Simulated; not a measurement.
# Pt4Ge2Lu4, PBE: a self-consistent calculation at fixed positions

Program: an electronic-structure code (development build), plane waves with its own PAW datasets. The cell is a known structure type with other elements put in, at an estimated volume. It was generated, and needn't be a real material.

## Input

Lengths are in Å, energies in eV and positions fractional. Keys for the starting density, mixing and convergence are left out.

```yaml
crystal:
  lattice:
    - [4.809684, 2.817566, 0.0]
    - [4.809684, -2.817566, 0.0]
    - [1.660961, 0.0, -7.727945]
  atoms:
    - { symbol: Pt, position: [0.25906, 0.99462, 0.9992] }
    - { symbol: Pt, position: [0.00538, 0.74094, 0.5008] }
    - { symbol: Pt, position: [0.74094, 0.00538, 0.0008] }
    - { symbol: Pt, position: [0.99462, 0.25906, 0.4992] }
    - { symbol: Ge, position: [0.1215, 0.8785, 0.75] }
    - { symbol: Ge, position: [0.8785, 0.1215, 0.25] }
    - { symbol: Lu, position: [0.4777, 0.2181, 0.6537] }
    - { symbol: Lu, position: [0.7819, 0.5223, 0.8463] }
    - { symbol: Lu, position: [0.5223, 0.7819, 0.3463] }
    - { symbol: Lu, position: [0.2181, 0.4777, 0.1537] }
kpoints:
  mp_grid: { grid: [4, 4, 3], shift: [0.0, 0.0, 0.0] }
magnetization:
  spin_polarized: false
scf:
  occupations: { method: gaussian, width: 0.0548 }
  lower_state_search: "off"
hamiltonian:
  pseudopotentials: { kind: paw }
  xc: pbe
basis:
  ecutwfc: 420
```

## Result

- Free energy: -117621.8027 eV per cell, -11762.1803 eV per atom (its zero depends on the PAW datasets)
- Energy extrapolated to zero smearing: -117621.7977 eV per cell
- Valence electrons: 200
- k-points at the start of the run: 17
- Spin: not polarised

Electrons near each atom are the smooth valence density's integral over a sphere (radii in Å: Pt 1.40, Ge 1.40, Lu 1.40). The spheres may overlap, only waves up to 11 Å⁻¹ are summed, and the values aren't ionic charges.

| Atom | Electrons |
|---|---|
| Pt 1 | 17.12 |
| Pt 2 | 17.12 |
| Pt 3 | 17.12 |
| Pt 4 | 17.12 |
| Ge 5 | 13.16 |
| Ge 6 | 13.16 |
| Lu 7 | 22.79 |
| Lu 8 | 22.79 |
| Lu 9 | 22.79 |
| Lu 10 | 22.79 |

Long-wave Fourier components of the smooth valence density, as its integral over the cell times exp(-iG·r), in electrons:

| h k l | d, Å | Re | Im |
|---|---|---|---|
| 0 1 0 | 4.834 | 11.5 | 0.00 |
| 1 0 0 | 4.834 | 11.5 | 0.00 |
| 1 1 0 | 4.702 | -5.80 | 0.00 |
| 0 1 1 | 4.313 | 14.2 | 0.00 |
| 1 0 1 | 4.313 | -14.2 | 0.00 |
| 0 1 -1 | 3.913 | -10.0 | 0.00 |
| 1 0 -1 | 3.913 | 10.0 | 0.00 |
| 0 0 2 | 3.864 | 3.35 | 0.00 |
| 1 1 2 | 3.351 | 51.5 | 0.00 |
| 0 1 2 | 3.191 | -20.0 | 0.00 |
| 1 0 2 | 3.191 | -20.0 | 0.00 |
| 0 1 -2 | 2.871 | 50.0 | 0.00 |
| 1 0 -2 | 2.871 | 50.0 | 0.00 |
| 1 -1 0 | 2.818 | -6.93 | 0.00 |

This state isn't known to be the ground state.
